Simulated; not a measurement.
# S2O8, r2SCAN: a self-consistent calculation at fixed positions

Program: an electronic-structure code (development build), plane waves with its own PAW datasets. The cell is a crystal's, with a point defect. It was generated, and needn't be a real material.

## Input

Lengths are in Å, energies in eV and positions fractional. Keys for the starting density, mixing and convergence are left out.

```yaml
crystal:
  lattice:
    - [-1.78923, 3.074403, 3.332587]
    - [3.589303, 0.01579, -0.0086]
    - [1.816857, 3.17177, -3.405721]
  atoms:
    - { symbol: S, position: [0.381879, 0.893412, 0.61828] }
    - { symbol: S, position: [0.6198, 0.117972, 0.373586] }
    - { symbol: O, position: [0.685601, 0.004095, 0.675275] }
    - { symbol: O, position: [0.327948, 0.002081, 0.316553] }
    - { symbol: O, position: [0.258097, 0.431197, 0.732351] }
    - { symbol: O, position: [0.265419, 0.104368, 0.728921] }
    - { symbol: O, position: [0.739468, 0.922114, 0.250402] }
    - { symbol: O, position: [0.731449, 0.574644, 0.253729] }
    - { symbol: O, position: [0.902908, 0.407336, 0.088898] }
    - { symbol: O, position: [0.099831, 0.600148, 0.911892] }
kpoints:
  mp_grid: { grid: [4, 6, 4], shift: [0.0, 0.5, 0.0] }
magnetization:
  spin_polarized: false
scf:
  occupations: { method: fermi_dirac }
  lower_state_search: "off"
hamiltonian:
  pseudopotentials: { kind: paw }
  xc: r2scan
basis:
  ecutwfc: 500
```

## Result

- Free energy: -6297.0185 eV per cell, -629.7018 eV per atom (its zero depends on the PAW datasets)
- Energy extrapolated to zero smearing: -6296.9808 eV per cell
- Valence electrons: 60
- k-points at the start of the run: 48
- Spin: not polarised

Electrons near each atom are the smooth valence density's integral over a sphere (radii in Å: S 1.32, O 0.95). The spheres may overlap, only waves up to 11 Å⁻¹ are summed, and the values aren't ionic charges.

| Atom | Electrons |
|---|---|
| S 1 | 13.06 |
| S 2 | 13.41 |
| O 3 | 6.55 |
| O 4 | 6.65 |
| O 5 | 6.72 |
| O 6 | 6.81 |
| O 7 | 6.74 |
| O 8 | 6.67 |
| O 9 | 6.28 |
| O 10 | 6.24 |

Long-wave Fourier components of the smooth valence density, as its integral over the cell times exp(-iG·r), in electrons:

| h k l | d, Å | Re | Im |
|---|---|---|---|
| 0 0 1 | 4.632 | -2.68 | -0.36 |
| 1 0 0 | 4.524 | -3.43 | 0.13 |
| 1 0 -1 | 3.364 | -4.87 | 0.11 |
| 1 -1 -1 | 3.173 | 4.39 | -0.47 |
| 0 1 0 | 3.161 | 5.06 | -0.59 |
| 0 1 1 | 3.124 | -9.58 | 0.34 |
| 1 0 1 | 3.122 | 26.3 | 1.23 |
| 1 -1 0 | 3.100 | -9.64 | 0.25 |
| 0 0 2 | 2.316 | -15.3 | -1.73 |
| 1 -1 -2 | 2.308 | -12.7 | 0.49 |
| 0 1 -1 | 2.289 | -12.8 | 1.01 |
| 2 -1 -1 | 2.271 | -12.3 | 0.10 |
| 1 1 0 | 2.271 | -12.2 | 0.65 |
| 2 0 0 | 2.262 | -15.5 | 0.08 |

This state isn't known to be the ground state.
